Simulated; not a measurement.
# Br4Sr2, PBE: a self-consistent calculation at fixed positions

Program: an electronic-structure code (development build), plane waves with its own PAW datasets. The cell is a known structure type with other elements put in, then strained and with its atoms displaced. It was generated, and needn't be a real material.

## Input

Lengths are in Å, energies in eV and positions fractional. Keys for the starting density, mixing and convergence are left out.

```yaml
crystal:
  lattice:
    - [6.785018, -0.019411, -0.015803]
    - [-0.020257, 7.046312, -0.056518]
    - [-0.010422, -0.035715, 4.452648]
  atoms:
    - { symbol: Br, position: [0.263516, 0.322015, 0.014022] }
    - { symbol: Br, position: [0.716928, 0.68157, 4.7e-05] }
    - { symbol: Br, position: [0.778219, 0.181839, 0.505573] }
    - { symbol: Br, position: [0.218884, 0.821445, 0.488582] }
    - { symbol: Sr, position: [0.996186, 0.001006, 0.995468] }
    - { symbol: Sr, position: [0.49433, 0.508381, 0.496429] }
kpoints:
  mp_grid: { grid: [3, 3, 4], shift: [0.0, 0.5, 0.0] }
magnetization:
  spin_polarized: false
scf:
  occupations: { method: fermi_dirac }
  lower_state_search: "off"
hamiltonian:
  pseudopotentials: { kind: paw }
  xc: pbe
basis:
  ecutwfc: 420
```

## Result

- Free energy: -18233.6913 eV per cell, -3038.9486 eV per atom (its zero depends on the PAW datasets)
- Energy extrapolated to zero smearing: -18233.6913 eV per cell
- Valence electrons: 48
- k-points at the start of the run: 19
- Spin: not polarised

Electrons near each atom are the smooth valence density's integral over a sphere (radii in Å: Br 1.40, Sr 1.40). The spheres may overlap, only waves up to 11 Å⁻¹ are summed, and the values aren't ionic charges.

| Atom | Electrons |
|---|---|
| Br 1 | 6.16 |
| Br 2 | 6.17 |
| Br 3 | 6.15 |
| Br 4 | 6.16 |
| Sr 5 | 8.06 |
| Sr 6 | 8.05 |

Long-wave Fourier components of the smooth valence density, as its integral over the cell times exp(-iG·r), in electrons:

| h k l | d, Å | Re | Im |
|---|---|---|---|
| 0 1 0 | 7.045 | -0.01 | 0.37 |
| 1 0 0 | 6.785 | 0.49 | -0.18 |
| 1 -1 0 | 4.901 | 15.3 | 1.39 |
| 1 1 0 | 4.873 | 15.2 | -0.44 |
| 0 0 1 | 4.452 | 0.00 | -0.57 |
| 0 1 -1 | 3.791 | 4.58 | -0.64 |
| 0 1 1 | 3.737 | 4.71 | 0.14 |
| 1 0 -1 | 3.731 | 9.60 | -0.03 |
| 1 0 1 | 3.714 | 7.97 | 0.56 |
| 0 2 0 | 3.523 | 1.45 | -0.46 |
| 2 0 0 | 3.392 | -2.70 | -0.32 |
| 1 1 -1 | 3.311 | -12.4 | -0.28 |
| 1 -1 1 | 3.308 | 12.0 | 0.11 |
| 1 -1 -1 | 3.283 | 12.1 | 0.42 |

This state isn't known to be the ground state.
